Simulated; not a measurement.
# Br6Cs2Pt, r2SCAN with spin-orbit coupling: a self-consistent calculation at fixed positions

Program: an electronic-structure code (development build), plane waves with its own PAW datasets. The cell is a known structure type with other elements put in, at an estimated volume. It was generated, and needn't be a real material.

## Input

Lengths are in Å, energies in eV and positions fractional. Keys for the starting density, mixing and convergence are left out.

```yaml
crystal:
  lattice:
    - [0.0, 5.333148, 5.333148]
    - [5.333148, 0.0, 5.333148]
    - [5.333148, 5.333148, 0.0]
  atoms:
    - { symbol: Br, position: [0.7647, 0.2353, 0.2353] }
    - { symbol: Br, position: [0.2353, 0.7647, 0.2353] }
    - { symbol: Br, position: [0.2353, 0.7647, 0.7647] }
    - { symbol: Br, position: [0.7647, 0.2353, 0.7647] }
    - { symbol: Br, position: [0.2353, 0.2353, 0.7647] }
    - { symbol: Br, position: [0.7647, 0.7647, 0.2353] }
    - { symbol: Cs, position: [0.25, 0.25, 0.25] }
    - { symbol: Cs, position: [0.75, 0.75, 0.75] }
    - { symbol: Pt, position: [0.0, 0.0, 0.0] }
kpoints:
  mp_grid: { grid: [3, 3, 3], shift: [0.0, 0.0, 0.0] }
magnetization:
  noncollinear: true
  spin_orbit: true
scf:
  occupations: { method: fermi_dirac }
hamiltonian:
  pseudopotentials: { kind: paw_fr }
  xc: r2scan
basis:
  ecutwfc: 500
```

## Result

- Free energy: -40605.7666 eV per cell, -4511.7518 eV per atom (its zero depends on the PAW datasets)
- Energy extrapolated to zero smearing: -40605.7663 eV per cell
- Valence electrons: 78
- k-points at the start of the run: 4
- Spin: spinor wavefunctions, with every site's spin moment under 0.01 μB

Electrons near each atom are the smooth valence density's integral over a sphere (radii in Å: Br 1.40, Cs 1.40, Pt 1.40). The spheres may overlap, only waves up to 11 Å⁻¹ are summed, and the values aren't ionic charges.

| Atom | Electrons |
|---|---|
| Br 1 | 6.09 |
| Br 2 | 6.09 |
| Br 3 | 6.09 |
| Br 4 | 6.09 |
| Br 5 | 6.09 |
| Br 6 | 6.09 |
| Cs 7 | 6.68 |
| Cs 8 | 6.68 |
| Pt 9 | 16.92 |

Long-wave Fourier components of the smooth valence density, as its integral over the cell times exp(-iG·r), in electrons:

| h k l | d, Å | Re | Im |
|---|---|---|---|
| 0 0 1 | 6.158 | 18.8 | 0.00 |
| 0 1 0 | 6.158 | 18.8 | 0.00 |
| 1 0 0 | 6.158 | 18.8 | 0.00 |
| 1 1 1 | 6.158 | 18.8 | 0.00 |
| 0 1 1 | 5.333 | 13.5 | 0.00 |
| 1 0 1 | 5.333 | 13.5 | 0.00 |
| 1 1 0 | 5.333 | 13.5 | 0.00 |
| 1 2 1 | 3.771 | 13.5 | 0.00 |
| 2 1 1 | 3.771 | 13.5 | 0.00 |
| 0 1 -1 | 3.771 | 13.5 | 0.00 |
| 1 0 -1 | 3.771 | 13.5 | 0.00 |
| 1 1 2 | 3.771 | 13.5 | 0.00 |
| 1 -1 0 | 3.771 | 13.5 | 0.00 |
| 1 2 2 | 3.216 | 10.8 | 0.00 |

This state isn't known to be the ground state.
